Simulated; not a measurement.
# NaBiCs2Cl6, a composed functional: a self-consistent calculation at fixed positions

Program: an electronic-structure code (development build), plane waves with its own PAW datasets. The cell is strained, with displaced atoms. It was generated, and needn't be a real material.

## Input

Lengths are in Å, energies in eV and positions fractional. Keys for the starting density, mixing and convergence are left out.

```yaml
crystal:
  lattice:
    - [0.0149, 5.389191, 5.404424]
    - [5.397807, -0.000198, 5.419523]
    - [5.380809, 5.387292, 0.0168]
  atoms:
    - { symbol: Na, position: [0.983426, 0.013811, 0.006923] }
    - { symbol: Bi, position: [0.505314, 0.513989, 0.504039] }
    - { symbol: Cs, position: [0.247271, 0.227676, 0.259879] }
    - { symbol: Cs, position: [0.763723, 0.738464, 0.748944] }
    - { symbol: Cl, position: [0.750943, 0.260057, 0.255417] }
    - { symbol: Cl, position: [0.261942, 0.753856, 0.241908] }
    - { symbol: Cl, position: [0.259429, 0.761164, 0.742151] }
    - { symbol: Cl, position: [0.758801, 0.250973, 0.752008] }
    - { symbol: Cl, position: [0.244616, 0.237229, 0.751504] }
    - { symbol: Cl, position: [0.747421, 0.753199, 0.266991] }
kpoints:
  mp_grid: { grid: [3, 3, 3], shift: [0.0, 0.5, 0.5] }
magnetization:
  spin_polarized: false
scf:
  occupations: { method: fermi_dirac, width: 0.0729 }
  lower_state_search: "off"
hamiltonian:
  pseudopotentials: { kind: paw }
  xc: { exchange: r2scan, correlation: pbe }
basis:
  ecutwfc: 500
```

## Result

- Free energy: -31789.3356 eV per cell, -3178.9336 eV per atom (its zero depends on the PAW datasets)
- Energy extrapolated to zero smearing: -31789.3356 eV per cell
- Valence electrons: 84
- k-points at the start of the run: 14
- Spin: not polarised

Electrons near each atom are the smooth valence density's integral over a sphere (radii in Å: Na 1.40, Bi 1.40, Cs 1.40, Cl 1.28). The spheres may overlap, only waves up to 11 Å⁻¹ are summed, and the values aren't ionic charges.

| Atom | Electrons |
|---|---|
| Na 1 | 8.33 |
| Bi 2 | 12.51 |
| Cs 3 | 6.68 |
| Cs 4 | 6.68 |
| Cl 5 | 6.26 |
| Cl 6 | 6.25 |
| Cl 7 | 6.27 |
| Cl 8 | 6.26 |
| Cl 9 | 6.24 |
| Cl 10 | 6.27 |

Long-wave Fourier components of the smooth valence density, as the integral over the cell of the density times exp(-iG·r), in electrons:

| h k l | d, Å | Re | Im |
|---|---|---|---|
| 0 1 0 | 6.238 | -2.99 | 0.33 |
| 1 1 1 | 6.237 | -3.45 | 1.43 |
| 1 0 0 | 6.214 | -3.91 | 1.18 |
| 0 0 1 | 6.212 | -5.40 | 0.05 |
| 1 1 0 | 5.404 | 18.8 | -4.88 |
| 1 0 1 | 5.388 | 18.8 | 0.43 |
| 0 1 1 | 5.382 | 18.7 | -2.89 |
| 1 2 1 | 3.825 | 16.0 | -1.23 |
| 2 1 1 | 3.816 | 16.0 | -1.25 |
| 0 1 -1 | 3.815 | 16.1 | -0.95 |
| 1 -1 0 | 3.809 | 16.0 | 0.78 |
| 1 1 2 | 3.807 | 15.9 | -1.38 |
| 1 0 -1 | 3.802 | 16.1 | -0.25 |
| 2 2 1 | 3.262 | -1.59 | 2.20 |

This state isn't known to be the ground state.
